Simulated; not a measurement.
# Sm2S4, PBE +U: a self-consistent calculation at fixed positions

Program: an electronic-structure code (development build), plane waves with its own PAW datasets. The cell is a known structure type with other elements put in, at an estimated volume. It was generated, and needn't be a real material.

## Input

Lengths are in Å, energies in eV and positions fractional. Keys for the starting density, mixing and convergence are left out.

```yaml
crystal:
  lattice:
    - [0.0, 3.10902066, 3.10902066]
    - [3.10902066, 0.0, 3.10902066]
    - [6.21804132, 6.21804132, 0.0]
  atoms:
    - { symbol: Sm, position: [0.0, 0.0, 0.0], spin: 5.0 }
    - { symbol: Sm, position: [0.0, 0.0, 0.5], spin: 5.0 }
    - { symbol: S, position: [0.25, 0.25, 0.125] }
    - { symbol: S, position: [0.25, 0.25, 0.625] }
    - { symbol: S, position: [0.75, 0.75, 0.375] }
    - { symbol: S, position: [0.75, 0.75, 0.875] }
kpoints:
  mp_grid: { grid: [5, 5, 3], shift: [0.5, 0.5, 0.5] }
magnetization:
  spin_polarized: true
scf:
  occupations: { method: fermi_dirac }
hamiltonian:
  pseudopotentials: { kind: paw }
  xc: pbe
  hubbard:
    projectors: all-electron-ortho-atomic
    sites:
      - { species: Sm, l: f, u_eff: 5.39 }
      - { species: S, l: p, u_eff: 0.0 }
    v: [{ species: [Sm, S], l: [f, p], v: 0.95, r_cut: 3.231 }]
basis:
  ecutwfc: 420
```

## Result

- Free energy: -20101.9828 eV per cell, -3350.3305 eV per atom (its zero depends on the PAW datasets)
- Energy extrapolated to zero smearing: -20101.8978 eV per cell
- Valence electrons: 56
- k-points at the start of the run: 24
- Spin: collinear
- Total spin moment of the cell: about 10.5 μB

Electrons near each atom are the smooth valence density's integral over a sphere (radii in Å: Sm 1.40, S 1.32). The spheres may overlap, only waves up to 11 Å⁻¹ are summed, and the values aren't ionic charges. The spin moments are the program's own, from other spheres that don't overlap.

| Atom | Electrons | Spin moment, μB |
|---|---|---|
| Sm 1 | 13.88 | 5.09 |
| Sm 2 | 13.88 | 5.09 |
| S 3 | 5.43 | 0.01 |
| S 4 | 5.43 | 0.01 |
| S 5 | 5.43 | 0.01 |
| S 6 | 5.43 | 0.01 |

Long-wave Fourier components of the smooth valence density, as its integral over the cell times exp(-iG·r), in electrons:

| h k l | d, Å | Re | Im |
|---|---|---|---|
| 0 0 2 | 3.590 | 20.2 | 0.00 |
| 0 1 0 | 3.590 | 20.2 | 0.00 |
| 1 0 0 | 3.590 | 20.2 | 0.00 |
| 1 1 2 | 3.590 | 20.2 | 0.00 |
| 0 1 2 | 3.109 | 6.58 | 0.00 |
| 1 0 2 | 3.109 | 6.58 | 0.00 |
| 1 1 0 | 3.109 | 6.56 | 0.00 |
| 1 2 2 | 2.198 | 16.7 | 0.00 |
| 2 1 2 | 2.198 | 16.7 | 0.00 |
| 0 1 -2 | 2.198 | 16.7 | 0.00 |
| 1 0 -2 | 2.198 | 16.7 | 0.00 |
| 1 1 4 | 2.198 | 16.7 | 0.00 |
| 1 -1 0 | 2.198 | 16.7 | 0.00 |
| 0 1 4 | 1.875 | 8.87 | 0.00 |

This state isn't known to be the ground state. An open f shell has many self-consistent states, and a run often ends in a higher one.
